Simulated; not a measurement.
# GaTa4Se8, a composed functional: a self-consistent calculation at fixed positions

Program: an electronic-structure code (development build), plane waves with its own PAW datasets. The cell is strained, with displaced atoms. It was generated, and needn't be a real material.

## Input

Lengths are in Å, energies in eV and positions fractional. Keys for the starting density, mixing and convergence are left out.

```yaml
crystal:
  lattice:
    - [-0.038062, 4.862837, 5.149762]
    - [4.984996, -0.163443, 5.275144]
    - [4.847933, 4.851156, -0.02638]
  atoms:
    - { symbol: Ga, position: [0.989918, 0.002147, 0.995266] }
    - { symbol: Ta, position: [0.601091, 0.602935, 0.603139] }
    - { symbol: Ta, position: [0.206311, 0.604666, 0.58894] }
    - { symbol: Ta, position: [0.590064, 0.606319, 0.19819] }
    - { symbol: Ta, position: [0.600352, 0.185785, 0.60384] }
    - { symbol: Se, position: [0.362296, 0.362105, 0.351588] }
    - { symbol: Se, position: [0.90344, 0.366484, 0.364576] }
    - { symbol: Se, position: [0.35415, 0.360611, 0.917995] }
    - { symbol: Se, position: [0.358031, 0.903456, 0.378678] }
    - { symbol: Se, position: [0.888579, 0.861647, 0.8454] }
    - { symbol: Se, position: [0.408672, 0.866573, 0.860398] }
    - { symbol: Se, position: [0.853583, 0.865794, 0.411732] }
    - { symbol: Se, position: [0.865079, 0.418384, 0.86158] }
kpoints:
  mp_grid: { grid: [3, 3, 3], shift: [0.0, 0.0, 0.5] }
magnetization:
  spin_polarized: false
scf:
  occupations: { method: fermi_dirac }
  lower_state_search: "off"
hamiltonian:
  pseudopotentials: { kind: paw }
  xc: { exchange: { rpw86: 0.2, b88: 0.8 }, correlation: pbe }
total_charge: 1
basis:
  ecutwfc: 420
```

## Result

- Free energy: -87597.9343 eV per cell, -6738.3026 eV per atom (its zero depends on the PAW datasets)
- Energy extrapolated to zero smearing: -87597.8859 eV per cell
- Valence electrons: 192
- k-points at the start of the run: 14
- Spin: not polarised

Electrons near each atom are the smooth valence density's integral over a sphere (radii in Å: Ga 1.40, Ta 1.40, Se 1.40). The spheres may overlap, only waves up to 11 Å⁻¹ are summed, and the values aren't ionic charges.

| Atom | Electrons |
|---|---|
| Ga 1 | 12.24 |
| Ta 2 | 11.56 |
| Ta 3 | 11.59 |
| Ta 4 | 11.54 |
| Ta 5 | 11.39 |
| Se 6 | 15.35 |
| Se 7 | 15.38 |
| Se 8 | 15.31 |
| Se 9 | 15.47 |
| Se 10 | 15.31 |
| Se 11 | 15.27 |
| Se 12 | 15.25 |
| Se 13 | 15.22 |

Long-wave Fourier components of the smooth valence density, as its integral over the cell times exp(-iG·r), in electrons:

| h k l | d, Å | Re | Im |
|---|---|---|---|
| 0 1 0 | 5.971 | -10.1 | 10.5 |
| 1 0 0 | 5.781 | -9.82 | 7.01 |
| 0 0 1 | 5.753 | -12.5 | 9.79 |
| 1 1 1 | 5.714 | -9.24 | -7.29 |
| 1 1 0 | 5.223 | 7.89 | 0.33 |
| 1 0 1 | 4.935 | 7.86 | 1.02 |
| 0 1 1 | 4.933 | 2.61 | 0.07 |
| 0 1 -1 | 3.641 | 14.3 | -5.94 |
| 1 2 1 | 3.620 | 14.6 | 0.43 |
| 1 0 -1 | 3.553 | 15.6 | -4.27 |
| 1 -1 0 | 3.551 | 14.0 | 0.27 |
| 2 1 1 | 3.536 | 14.1 | 5.16 |
| 1 1 2 | 3.429 | 14.8 | -2.14 |
| 1 2 0 | 3.170 | 18.2 | 14.1 |

This state isn't known to be the ground state.
